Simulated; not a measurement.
# CsIO3, a composed functional: a self-consistent calculation at fixed positions

Program: an electronic-structure code (development build), plane waves with its own PAW datasets. The cell is strained, with displaced atoms. It was generated, and needn't be a real material.

## Input

Lengths are in Å, energies in eV and positions fractional. Keys for the starting density, mixing and convergence are left out.

```yaml
crystal:
  lattice:
    - [3.193316, 1.883705, 2.708091]
    - [-3.31113, 2.020956, 2.755346]
    - [0.059956, -3.879385, 2.71384]
  atoms:
    - { symbol: Cs, position: [0.307588, 0.316327, 0.312381] }
    - { symbol: I, position: [0.784968, 0.815783, 0.811924] }
    - { symbol: O, position: [0.812703, 0.402579, 0.810857] }
    - { symbol: O, position: [0.805367, 0.807389, 0.400512] }
    - { symbol: O, position: [0.404711, 0.815957, 0.821551] }
kpoints:
  mp_grid: { grid: [4, 4, 4], shift: [0.5, 0.0, 0.5] }
magnetization:
  spin_polarized: false
scf:
  occupations: { method: fermi_dirac, width: 0.0242 }
  lower_state_search: "off"
hamiltonian:
  pseudopotentials: { kind: paw }
  xc:
    exchange: { pbe: { weight: 1.0, kappa: 1.019, mu: 0.2742 } }
    correlation: lyp
basis:
  ecutwfc: 420
```

## Result

- Free energy: -15003.0289 eV per cell, -3000.6058 eV per atom (its zero depends on the PAW datasets)
- Energy extrapolated to zero smearing: -15003.0289 eV per cell
- Valence electrons: 44
- k-points at the start of the run: 32
- Spin: not polarised

Electrons near each atom are the smooth valence density's integral over a sphere (radii in Å: Cs 1.40, I 1.40, O 0.95). The spheres may overlap, only waves up to 11 Å⁻¹ are summed, and the values aren't ionic charges.

| Atom | Electrons |
|---|---|
| Cs 1 | 6.70 |
| I 2 | 15.67 |
| O 3 | 5.60 |
| O 4 | 5.61 |
| O 5 | 5.79 |

Long-wave Fourier components of the smooth valence density, as the integral over the cell of the density times exp(-iG·r), in electrons:

| h k l | d, Å | Re | Im |
|---|---|---|---|
| 0 1 0 | 4.754 | 2.58 | 13.7 |
| 0 0 1 | 4.733 | 2.75 | 13.6 |
| 1 0 0 | 4.589 | 0.37 | 14.5 |
| 0 1 -1 | 3.397 | 11.2 | -0.22 |
| 1 1 0 | 3.356 | -12.9 | 2.58 |
| 1 0 1 | 3.314 | -12.7 | 2.53 |
| 0 1 1 | 3.313 | -10.6 | 4.53 |
| 1 0 -1 | 3.276 | 10.6 | 1.50 |
| 1 -1 0 | 3.250 | 10.5 | 2.22 |
| 1 1 -1 | 2.750 | -4.61 | -2.37 |
| 1 1 1 | 2.725 | 6.87 | -5.94 |
| 1 -1 1 | 2.712 | -5.16 | -2.16 |
| 1 -1 -1 | 2.648 | -2.29 | 3.42 |
| 0 2 0 | 2.377 | -10.3 | 15.9 |

This state isn't known to be the ground state.
